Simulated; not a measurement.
# S8Al4Cu4, PBE: a self-consistent calculation at fixed positions

Program: an electronic-structure code (development build), plane waves with its own PAW datasets. The cell is a slab in vacuum. It was generated, and needn't be a real material.

## Input

Lengths are in Å, energies in eV and positions fractional. Keys for the starting density, mixing and convergence are left out.

```yaml
crystal:
  lattice:
    - [5.257213, 0.0, 0.0]
    - [0.003536, 5.277262, 0.0]
    - [0.0, 0.0, 26.22446264]
  atoms:
    - { symbol: S, position: [0.420311, 0.443848, 0.32412485] }
    - { symbol: S, position: [0.952063, 0.937664, 0.52577222] }
    - { symbol: S, position: [0.886191, 0.431974, 0.42893904] }
    - { symbol: S, position: [0.467867, 0.951377, 0.62322121] }
    - { symbol: S, position: [0.996891, 0.906226, 0.33049968] }
    - { symbol: S, position: [0.443488, 0.407078, 0.52663078] }
    - { symbol: S, position: [0.410313, 0.965875, 0.43279625] }
    - { symbol: S, position: [0.966038, 0.480434, 0.62173492] }
    - { symbol: Al, position: [0.657686, 0.678509, 0.37646977] }
    - { symbol: Al, position: [0.183908, 0.17612, 0.57147647] }
    - { symbol: Al, position: [0.680773, 0.191321, 0.47583769] }
    - { symbol: Al, position: [0.248225, 0.704245, 0.67587515] }
    - { symbol: Cu, position: [0.216803, 0.207963, 0.3831149] }
    - { symbol: Cu, position: [0.669684, 0.722708, 0.56464369] }
    - { symbol: Cu, position: [0.207777, 0.683165, 0.47862784] }
    - { symbol: Cu, position: [0.695297, 0.1853, 0.66990839] }
kpoints:
  mp_grid: { grid: [4, 4, 1], shift: [0.0, 0.0, 0.0] }
magnetization:
  spin_polarized: false
scf:
  occupations: { method: fermi_dirac }
  lower_state_search: "off"
hamiltonian:
  pseudopotentials: { kind: paw }
  xc: pbe
efield:
  axis: 3
  dipole_correction: true
basis:
  ecutwfc: 420
```

## Result

- Free energy: -35872.2310 eV per cell, -2242.0144 eV per atom (its zero depends on the PAW datasets)
- Energy extrapolated to zero smearing: -35872.1048 eV per cell
- Valence electrons: 136
- k-points at the start of the run: 10
- Spin: not polarised

Electrons near each atom are the smooth valence density's integral over a sphere (radii in Å: S 1.32, Al 1.40, Cu 1.40). The spheres may overlap, only waves up to 11 Å⁻¹ are summed, and the values aren't ionic charges.

| Atom | Electrons |
|---|---|
| S 1 | 5.21 |
| S 2 | 5.71 |
| S 3 | 5.61 |
| S 4 | 5.69 |
| S 5 | 5.06 |
| S 6 | 5.68 |
| S 7 | 5.72 |
| S 8 | 5.41 |
| Al 9 | 2.24 |
| Al 10 | 2.60 |
| Al 11 | 2.89 |
| Al 12 | 2.00 |
| Cu 13 | 18.83 |
| Cu 14 | 18.90 |
| Cu 15 | 18.77 |
| Cu 16 | 18.37 |

Long-wave Fourier components of the smooth valence density, as its integral over the cell times exp(-iG·r), in electrons:

| h k l | d, Å | Re | Im |
|---|---|---|---|
| 0 0 1 | 26.224 | -105 | 4.89 |
| 0 0 2 | 13.112 | 37.6 | -3.52 |
| 0 0 3 | 8.742 | 12.9 | -2.72 |
| 0 0 4 | 6.556 | -19.5 | 5.94 |
| 0 1 0 | 5.277 | 1.43 | 0.47 |
| 1 0 0 | 5.257 | -6.75 | -4.31 |
| 0 0 5 | 5.245 | -1.19 | -0.34 |
| 0 1 1 | 5.173 | 0.07 | -6.22 |
| 0 1 -1 | 5.173 | 4.05 | -13.0 |
| 1 0 1 | 5.155 | -27.7 | -3.13 |
| 1 0 -1 | 5.155 | 35.6 | 18.2 |
| 0 1 2 | 4.896 | 1.35 | 26.6 |
| 0 1 -2 | 4.896 | -20.1 | 30.0 |
| 1 0 2 | 4.880 | 43.7 | 1.43 |

This state isn't known to be the ground state.
